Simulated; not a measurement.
# WSr2O6Co, PBE: a self-consistent calculation at fixed positions

Program: an electronic-structure code (development build), plane waves with its own PAW datasets. The cell is strained, with displaced atoms. It was generated, and needn't be a real material.

## Input

Lengths are in Å, energies in eV and positions fractional. Keys for the starting density, mixing and convergence are left out.

```yaml
crystal:
  lattice:
    - [-0.012127, 3.987065, 3.857483]
    - [3.847764, -0.017963, 3.863319]
    - [3.912026, 4.057163, -0.082226]
  atoms:
    - { symbol: W, position: [0.998158, 0.004502, 0.996706] }
    - { symbol: Sr, position: [0.258176, 0.240004, 0.248217] }
    - { symbol: Sr, position: [0.75233, 0.757234, 0.750436] }
    - { symbol: O, position: [0.750986, 0.254594, 0.244145] }
    - { symbol: O, position: [0.2492, 0.74701, 0.260941] }
    - { symbol: O, position: [0.263406, 0.739367, 0.750879] }
    - { symbol: O, position: [0.757207, 0.249713, 0.739914] }
    - { symbol: O, position: [0.247961, 0.25038, 0.746458] }
    - { symbol: O, position: [0.753645, 0.745739, 0.245808] }
    - { symbol: Co, position: [0.507092, 0.51425, 0.491529] }
kpoints:
  mp_grid: { grid: [4, 4, 4], shift: [0.0, 0.5, 0.5] }
magnetization:
  spin_polarized: false
scf:
  occupations: { method: fermi_dirac }
  lower_state_search: "off"
hamiltonian:
  pseudopotentials: { kind: paw }
  xc: pbe
basis:
  ecutwfc: 420
```

## Result

- Free energy: -26011.4274 eV per cell, -2601.1427 eV per atom (its zero depends on the PAW datasets)
- Energy extrapolated to zero smearing: -26011.3643 eV per cell
- Valence electrons: 87
- k-points at the start of the run: 32
- Spin: not polarised

Electrons near each atom are the smooth valence density's integral over a sphere (radii in Å: W 1.40, Sr 1.40, O 0.95, Co 1.39). The spheres may overlap, only waves up to 11 Å⁻¹ are summed, and the values aren't ionic charges.

| Atom | Electrons |
|---|---|
| W 1 | 13.09 |
| Sr 2 | 8.04 |
| Sr 3 | 8.03 |
| O 4 | 5.73 |
| O 5 | 5.68 |
| O 6 | 5.73 |
| O 7 | 5.70 |
| O 8 | 5.72 |
| O 9 | 5.75 |
| Co 10 | 17.51 |

Long-wave Fourier components of the smooth valence density, as its integral over the cell times exp(-iG·r), in electrons:

| h k l | d, Å | Re | Im |
|---|---|---|---|
| 0 0 1 | 4.630 | -4.86 | -0.56 |
| 0 1 0 | 4.530 | -4.53 | 1.03 |
| 1 0 0 | 4.524 | -4.74 | 0.75 |
| 1 1 1 | 4.503 | -5.29 | 1.21 |
| 1 0 1 | 4.030 | 21.3 | 0.92 |
| 1 1 0 | 3.900 | 21.0 | -2.16 |
| 0 1 1 | 3.885 | 21.1 | -0.64 |
| 0 1 -1 | 2.834 | 18.6 | -2.01 |
| 1 1 2 | 2.815 | 18.6 | 0.26 |
| 1 0 -1 | 2.780 | 18.3 | -0.93 |
| 1 -1 0 | 2.779 | 18.4 | 1.12 |
| 2 1 1 | 2.772 | 18.2 | -2.27 |
| 1 2 1 | 2.726 | 17.8 | -2.74 |
| 1 0 2 | 2.443 | -4.23 | -0.42 |

This state isn't known to be the ground state.
